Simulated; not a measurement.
# O8Au2N4Na2, r2SCAN: a self-consistent calculation at fixed positions

Program: an electronic-structure code (development build), plane waves with its own PAW datasets. The cell is a known structure type with other elements put in, at an estimated volume. It was generated, and needn't be a real material.

## Input

Lengths are in Å, energies in eV and positions fractional. Keys for the starting density, mixing and convergence are left out.

```yaml
crystal:
  lattice:
    - [-3.986588, 5.47443, 0.0]
    - [3.986588, 0.0, 5.398726]
    - [3.986588, 5.47443, 0.0]
  atoms:
    - { symbol: O, position: [0.9113, 0.0852, 0.4075] }
    - { symbol: O, position: [0.1739, 0.0852, 0.5073] }
    - { symbol: O, position: [0.5073, 0.9148, 0.1739] }
    - { symbol: O, position: [0.4075, 0.9148, 0.9113] }
    - { symbol: Au, position: [0.25, 0.5, 0.25] }
    - { symbol: "N", position: [0.5187, 0.0374, 0.9813] }
    - { symbol: "N", position: [0.9813, 0.9626, 0.5187] }
    - { symbol: Na, position: [0.75, 0.5, 0.75] }
    - { symbol: O, position: [0.7952, 0.471, 0.3964] }
    - { symbol: O, position: [0.6758, 0.471, 0.1326] }
    - { symbol: O, position: [0.1326, 0.529, 0.6758] }
    - { symbol: O, position: [0.3964, 0.529, 0.7952] }
    - { symbol: Na, position: [0.5, 0.0, 0.5] }
    - { symbol: Au, position: [0.0, 0.0, 0.0] }
    - { symbol: "N", position: [0.7941, 0.5882, 0.2059] }
    - { symbol: "N", position: [0.2059, 0.4118, 0.7941] }
kpoints:
  mp_grid: { grid: [3, 4, 3], shift: [0.0, 0.5, 0.0] }
magnetization:
  spin_polarized: false
scf:
  occupations: { method: fermi_dirac }
  lower_state_search: "off"
hamiltonian:
  pseudopotentials: { kind: paw }
  xc: r2scan
basis:
  ecutwfc: 500
```

## Result

- Free energy: -35377.9137 eV per cell, -2211.1196 eV per atom (its zero depends on the PAW datasets)
- Energy extrapolated to zero smearing: -35377.9137 eV per cell
- Valence electrons: 124
- k-points at the start of the run: 12
- Spin: not polarised

Electrons near each atom are the smooth valence density's integral over a sphere (radii in Å: O 0.95, Au 1.40, N 1.02, Na 1.40). The spheres may overlap, only waves up to 11 Å⁻¹ are summed, and the values aren't ionic charges.

| Atom | Electrons |
|---|---|
| O 1 | 5.99 |
| O 2 | 5.99 |
| O 3 | 5.99 |
| O 4 | 5.99 |
| Au 5 | 17.60 |
| N 6 | 6.14 |
| N 7 | 6.14 |
| Na 8 | 8.31 |
| O 9 | 5.94 |
| O 10 | 5.94 |
| O 11 | 5.94 |
| O 12 | 5.94 |
| Na 13 | 8.22 |
| Au 14 | 17.71 |
| N 15 | 5.97 |
| N 16 | 5.97 |

Long-wave Fourier components of the smooth valence density, as its integral over the cell times exp(-iG·r), in electrons:

| h k l | d, Å | Re | Im |
|---|---|---|---|
| 0 0 1 | 5.534 | 6.14 | -9.21 |
| 0 1 1 | 5.534 | 6.14 | 9.21 |
| 1 0 0 | 5.534 | 6.14 | -9.21 |
| 1 -1 0 | 5.534 | 6.14 | 9.21 |
| 1 0 1 | 5.474 | -1.43 | 0.00 |
| 0 1 0 | 5.399 | -1.64 | 0.00 |
| 1 -1 -1 | 3.987 | 0.48 | 0.00 |
| 1 1 1 | 3.844 | 15.5 | 0.00 |
| 1 -1 1 | 3.844 | 15.5 | 0.00 |
| 0 1 2 | 3.223 | 64.2 | 0.00 |
| 2 -1 0 | 3.223 | 64.2 | 0.00 |
| 1 0 -1 | 3.207 | -3.06 | 0.00 |
| 1 -2 -1 | 3.207 | -3.06 | 0.00 |
| 1 0 2 | 3.172 | 12.1 | 7.97 |

This state isn't known to be the ground state.
